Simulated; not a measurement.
# ReS, PBE: a self-consistent calculation at fixed positions

Program: an electronic-structure code (development build), plane waves with its own PAW datasets. The system is an isolated atom, molecule or cluster in a periodic box.

## Input

Lengths are in Å, energies in eV and positions fractional. Keys for the starting density, mixing and convergence are left out.

```yaml
crystal:
  lattice:
    - [6.341992, 0.0, 0.0]
    - [0.0, 11.105865, 0.0]
    - [0.0, 0.0, 7.862522]
  atoms:
    - { symbol: Re, position: [0.673508, 0.836495, 0.454438] }
    - { symbol: S, position: [0.728715, 0.616356, 0.500239] }
kpoints:
  mp_grid: { grid: [1, 1, 1], shift: [0.0, 0.0, 0.0] }
magnetization:
  spin_polarized: false
scf:
  occupations: { method: fermi_dirac }
  lower_state_search: "off"
hamiltonian:
  pseudopotentials: { kind: paw }
  xc: pbe
basis:
  ecutwfc: 420
```

## Result

- Free energy: -11761.0272 eV per cell, -5880.5136 eV per atom (its zero depends on the PAW datasets)
- Energy extrapolated to zero smearing: -11760.7883 eV per cell
- Valence electrons: 21
- k-points at the start of the run: 1
- Spin: not polarised

Electrons near each atom are the smooth valence density's integral over a sphere (radii in Å: Re 1.40, S 1.32). The spheres may overlap, only waves up to 11 Å⁻¹ are summed, and the values aren't ionic charges.

| Atom | Electrons |
|---|---|
| Re 1 | 12.95 |
| S 2 | 4.93 |

Long-wave Fourier components of the smooth valence density, as its integral over the cell times exp(-iG·r), in electrons:

| h k l | d, Å | Re | Im |
|---|---|---|---|
| 0 1 0 | 11.106 | 2.98 | 16.1 |
| 0 0 1 | 7.862 | -18.1 | -3.74 |
| 0 1 1 | 6.417 | 0.56 | -15.7 |
| 0 1 -1 | 6.417 | -5.64 | -12.1 |
| 1 0 0 | 6.342 | -6.46 | 16.1 |
| 0 2 0 | 5.553 | -5.51 | 6.14 |
| 1 1 0 | 5.507 | -14.7 | -3.18 |
| 1 -1 0 | 5.507 | 10.0 | 7.27 |
| 1 0 1 | 4.936 | 8.50 | -12.6 |
| 1 0 -1 | 4.936 | 2.79 | -15.5 |
| 0 2 1 | 4.536 | 7.54 | -3.79 |
| 0 2 -1 | 4.536 | 2.04 | -6.90 |
| 1 1 1 | 4.511 | 13.0 | 5.85 |
| 1 1 -1 | 4.511 | 12.7 | -0.28 |

This state isn't known to be the ground state.
